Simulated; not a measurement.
# Pt4Bi2, PBE: a self-consistent calculation at fixed positions

Program: an electronic-structure code (development build), plane waves with its own PAW datasets. The cell is a known structure type with other elements put in, then strained and with its atoms displaced. It was generated, and needn't be a real material.

## Input

Lengths are in Å, energies in eV and positions fractional. Keys for the starting density, mixing and convergence are left out.

```yaml
crystal:
  lattice:
    - [0.003331, 4.025432, 3.917427]
    - [4.040993, -0.028522, 3.94928]
    - [4.04885, 4.065142, -0.036379]
  atoms:
    - { symbol: Pt, position: [0.602458, 0.628873, 0.588835] }
    - { symbol: Pt, position: [0.0986, 0.593399, 0.584597] }
    - { symbol: Pt, position: [0.560699, 0.712063, 0.110329] }
    - { symbol: Pt, position: [0.657383, 0.081318, 0.670772] }
    - { symbol: Bi, position: [0.985509, 0.016398, 0.985458] }
    - { symbol: Bi, position: [0.229961, 0.272848, 0.224508] }
kpoints:
  mp_grid: { grid: [4, 4, 4], shift: [0.5, 0.5, 0.5] }
magnetization:
  spin_polarized: false
scf:
  occupations: { method: fermi_dirac }
  lower_state_search: "off"
hamiltonian:
  pseudopotentials: { kind: paw }
  xc: pbe
basis:
  ecutwfc: 420
```

## Result

- Free energy: -74883.9923 eV per cell, -12480.6654 eV per atom (its zero depends on the PAW datasets)
- Energy extrapolated to zero smearing: -74883.8923 eV per cell
- Valence electrons: 102
- k-points at the start of the run: 32
- Spin: not polarised

Electrons near each atom are the smooth valence density's integral over a sphere (radii in Å: Pt 1.40, Bi 1.40). The spheres may overlap, only waves up to 11 Å⁻¹ are summed, and the values aren't ionic charges.

| Atom | Electrons |
|---|---|
| Pt 1 | 16.84 |
| Pt 2 | 16.86 |
| Pt 3 | 17.05 |
| Pt 4 | 17.01 |
| Bi 5 | 12.65 |
| Bi 6 | 12.64 |

Long-wave Fourier components of the smooth valence density, as its integral over the cell times exp(-iG·r), in electrons:

| h k l | d, Å | Re | Im |
|---|---|---|---|
| 0 0 1 | 4.671 | -7.72 | 8.52 |
| 0 1 0 | 4.659 | -3.38 | 13.3 |
| 1 1 1 | 4.614 | -9.62 | -6.77 |
| 1 0 0 | 4.610 | -8.68 | 7.72 |
| 1 0 1 | 4.059 | -13.2 | -1.32 |
| 0 1 1 | 4.043 | 14.7 | -0.06 |
| 1 1 0 | 3.951 | -6.03 | -0.62 |
| 1 1 2 | 2.869 | 11.0 | 0.33 |
| 1 -1 0 | 2.861 | 11.1 | 18.7 |
| 0 1 -1 | 2.856 | 17.6 | -6.14 |
| 1 0 -1 | 2.827 | 15.0 | -2.52 |
| 1 2 1 | 2.824 | 10.1 | -2.31 |
| 2 1 1 | 2.808 | 16.7 | -9.44 |
| 1 0 2 | 2.454 | 14.3 | 15.7 |

This state isn't known to be the ground state.
